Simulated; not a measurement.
# B2GdSi3, r2SCANh: a self-consistent calculation at fixed positions

Program: an electronic-structure code (development build), plane waves with its own PAW datasets. The cell is a known structure type with other elements put in, at an estimated volume. It was generated, and needn't be a real material.

## Input

Lengths are in Å, energies in eV and positions fractional. Keys for the starting density, mixing and convergence are left out.

```yaml
crystal:
  lattice:
    - [5.509434, 0.0, 0.0]
    - [-2.754717, 4.771314, 0.0]
    - [0.0, 0.0, 3.173303]
  atoms:
    - { symbol: B, position: [0.3333, 0.6667, 0.0] }
    - { symbol: B, position: [0.6666, 0.3333, 0.0] }
    - { symbol: Gd, position: [0.0, 0.0, 0.0] }
    - { symbol: Si, position: [0.5, 0.0, 0.5] }
    - { symbol: Si, position: [0.5, 0.5, 0.5] }
    - { symbol: Si, position: [0.0, 0.5, 0.5] }
kpoints:
  mp_grid: { grid: [2, 2, 3], shift: [0, 0, 0] }
magnetization:
  spin_polarized: false
scf:
  occupations: { method: fermi_dirac, width: 0.0567 }
hamiltonian:
  pseudopotentials: { kind: paw }
  xc: r2scanh
basis:
  ecutwfc: 500
```

## Result

The hybrid ran on the mesh above. Its free energy and density were then corrected to a 4×4×6 mesh, by adding the change that an r2SCAN run showed between the two meshes.

- Free energy: -11564.9288 eV per cell, -1927.4881 eV per atom (its zero depends on the PAW datasets)
- Valence electrons: 36
- Spin: not polarised

Electrons near each atom are the smooth valence density's integral over a sphere (radii in Å: B 1.15, Gd 1.40, Si 1.40). The spheres may overlap, only waves up to 11 Å⁻¹ are summed, and the values aren't ionic charges.

| Atom | Electrons |
|---|---|
| B 1 | 2.88 |
| B 2 | 2.88 |
| Gd 3 | 15.97 |
| Si 4 | 3.54 |
| Si 5 | 3.54 |
| Si 6 | 3.54 |

Long-wave Fourier components of the smooth valence density, as its integral over the cell times exp(-iG·r), in electrons:

| h k l | d, Å | Re | Im |
|---|---|---|---|
| 0 1 0 | 4.771 | 9.45 | 0.00 |
| 1 0 0 | 4.771 | 9.45 | 0.00 |
| 1 -1 0 | 4.771 | 9.45 | 0.00 |
| 0 0 1 | 3.173 | 10.5 | 0.00 |
| 1 1 0 | 2.755 | 11.5 | 0.00 |
| 1 -2 0 | 2.755 | 11.5 | 0.00 |
| 2 -1 0 | 2.755 | 11.4 | 0.00 |
| 0 1 1 | 2.642 | 8.93 | 0.00 |
| 0 1 -1 | 2.642 | 8.93 | 0.00 |
| 1 0 1 | 2.642 | 8.92 | 0.00 |
| 1 0 -1 | 2.642 | 8.91 | 0.00 |
| 1 -1 1 | 2.642 | 8.93 | 0.00 |
| 1 -1 -1 | 2.642 | 8.93 | 0.00 |
| 0 2 0 | 2.386 | 8.62 | 0.00 |

This state isn't known to be the ground state.
